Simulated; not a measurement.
# Cd4F12, a composed functional: a self-consistent calculation at fixed positions

Program: an electronic-structure code (development build), plane waves with its own PAW datasets. The cell is a known structure type with other elements put in, then strained and with its atoms displaced. It was generated, and needn't be a real material.

## Input

Lengths are in Å, energies in eV and positions fractional. Keys for the starting density, mixing and convergence are left out.

```yaml
crystal:
  lattice:
    - [6.146414, 0.052149, 0.004865]
    - [0.056204, 6.773804, 0.100442]
    - [0.003354, 0.064248, 4.120419]
  atoms:
    - { symbol: Cd, position: [0.364508, 0.239955, 0.060544] }
    - { symbol: Cd, position: [0.130079, 0.748685, 0.573827] }
    - { symbol: Cd, position: [0.874607, 0.245094, 0.460541] }
    - { symbol: Cd, position: [0.639743, 0.757724, 0.95856] }
    - { symbol: F, position: [0.512011, 0.24261, 0.567892] }
    - { symbol: F, position: [0.978721, 0.742476, 0.097779] }
    - { symbol: F, position: [0.017066, 0.248441, 0.92357] }
    - { symbol: F, position: [0.477686, 0.743379, 0.426262] }
    - { symbol: F, position: [0.157248, 0.062138, 0.368673] }
    - { symbol: F, position: [0.324426, 0.930726, 0.886083] }
    - { symbol: F, position: [0.673248, 0.438095, 0.100536] }
    - { symbol: F, position: [0.824188, 0.56431, 0.631271] }
    - { symbol: F, position: [0.840542, 0.944093, 0.623046] }
    - { symbol: F, position: [0.668215, 0.06439, 0.110288] }
    - { symbol: F, position: [0.332579, 0.571323, 0.895082] }
    - { symbol: F, position: [0.165466, 0.432258, 0.379692] }
kpoints:
  mp_grid: { grid: [3, 3, 5], shift: [0.5, 0.0, 0.0] }
magnetization:
  spin_polarized: false
scf:
  occupations: { method: fermi_dirac }
  lower_state_search: "off"
hamiltonian:
  pseudopotentials: { kind: paw }
  xc: { exchange: b88, correlation: pbe }
basis:
  ecutwfc: 420
```

## Result

- Free energy: -42798.2311 eV per cell, -2674.8894 eV per atom (its zero depends on the PAW datasets)
- Energy extrapolated to zero smearing: -42797.8277 eV per cell
- Valence electrons: 164
- k-points at the start of the run: 23
- Spin: not polarised

Electrons near each atom are the smooth valence density's integral over a sphere (radii in Å: Cd 1.40, F 0.96). The spheres may overlap, only waves up to 11 Å⁻¹ are summed, and the values aren't ionic charges.

| Atom | Electrons |
|---|---|
| Cd 1 | 18.74 |
| Cd 2 | 18.77 |
| Cd 3 | 18.78 |
| Cd 4 | 18.76 |
| F 5 | 6.63 |
| F 6 | 6.65 |
| F 7 | 6.65 |
| F 8 | 6.63 |
| F 9 | 6.66 |
| F 10 | 6.64 |
| F 11 | 6.60 |
| F 12 | 6.62 |
| F 13 | 6.67 |
| F 14 | 6.64 |
| F 15 | 6.62 |
| F 16 | 6.63 |

Long-wave Fourier components of the smooth valence density, as its integral over the cell times exp(-iG·r), in electrons:

| h k l | d, Å | Re | Im |
|---|---|---|---|
| 0 1 0 | 6.771 | 2.43 | 0.19 |
| 1 0 0 | 6.146 | 2.56 | -0.09 |
| 1 1 0 | 4.589 | -0.98 | -0.65 |
| 1 -1 0 | 4.513 | 0.55 | 0.48 |
| 0 0 1 | 4.119 | 1.83 | 0.80 |
| 0 1 1 | 3.567 | -20.1 | 1.59 |
| 0 1 -1 | 3.472 | 21.0 | 2.23 |
| 1 0 1 | 3.424 | -34.1 | 2.88 |
| 1 0 -1 | 3.420 | -32.2 | -1.67 |
| 0 2 0 | 3.385 | -48.6 | -3.58 |
| 1 1 1 | 3.099 | -30.7 | 3.16 |
| 2 0 0 | 3.073 | -6.19 | 0.61 |
| 1 -1 -1 | 3.072 | 26.6 | 1.88 |
| 1 1 -1 | 3.033 | -29.9 | -4.28 |

This state isn't known to be the ground state.
